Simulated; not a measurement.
# H2S, r2SCAN: a self-consistent calculation at fixed positions

Program: an electronic-structure code (development build), plane waves with its own PAW datasets. The cell is a known structure type with other elements put in, then strained and with its atoms displaced. It was generated, and needn't be a real material.

## Input

Lengths are in Å, energies in eV and positions fractional. Keys for the starting density, mixing and convergence are left out.

```yaml
crystal:
  lattice:
    - [0.048567, 2.949819, 2.895887]
    - [2.936786, -0.023806, 2.968261]
    - [2.87679, 2.962196, 0.03619]
  atoms:
    - { symbol: H, position: [0.361819, 0.191157, 0.250279] }
    - { symbol: H, position: [0.718915, 0.827844, 0.727357] }
    - { symbol: S, position: [0.932318, 0.059203, 0.028016] }
kpoints:
  mp_grid: { grid: [5, 5, 5], shift: [0.5, 0.0, 0.5] }
magnetization:
  spin_polarized: false
scf:
  occupations: { method: fermi_dirac, width: 0.1251 }
  lower_state_search: "off"
hamiltonian:
  pseudopotentials: { kind: paw }
  xc: r2scan
basis:
  ecutwfc: 500
```

## Result

- Free energy: -933.8179 eV per cell, -311.2726 eV per atom (its zero depends on the PAW datasets)
- Energy extrapolated to zero smearing: -933.8134 eV per cell
- Valence electrons: 8
- k-points at the start of the run: 63
- Spin: not polarised

Electrons near each atom are the smooth valence density's integral over a sphere (radii in Å: H 0.66, S 1.32). The spheres may overlap, only waves up to 11 Å⁻¹ are summed, and the values aren't ionic charges.

| Atom | Electrons |
|---|---|
| H 1 | 0.43 |
| H 2 | 0.37 |
| S 3 | 4.87 |

Long-wave Fourier components of the smooth valence density, as the integral over the cell of the density times exp(-iG·r), in electrons:

| h k l | d, Å | Re | Im |
|---|---|---|---|
| 0 1 0 | 3.433 | 3.30 | -1.13 |
| 1 1 1 | 3.397 | 3.11 | -0.37 |
| 0 0 1 | 3.339 | 2.84 | -0.57 |
| 1 0 0 | 3.320 | 2.22 | 1.43 |
| 1 0 1 | 2.968 | 1.54 | 0.84 |
| 1 1 0 | 2.912 | 1.44 | 0.54 |
| 0 1 1 | 2.881 | 1.02 | -1.30 |
| 0 1 -1 | 2.091 | 1.40 | -0.26 |
| 1 2 1 | 2.088 | 1.29 | -0.56 |
| 1 -1 0 | 2.071 | 0.97 | 0.48 |
| 2 1 1 | 2.066 | 1.28 | -0.08 |
| 1 1 2 | 2.063 | 1.40 | -0.33 |
| 1 0 -1 | 2.011 | 1.16 | 0.17 |
| 1 -1 1 | 1.796 | -0.09 | 0.28 |

This state isn't known to be the ground state.
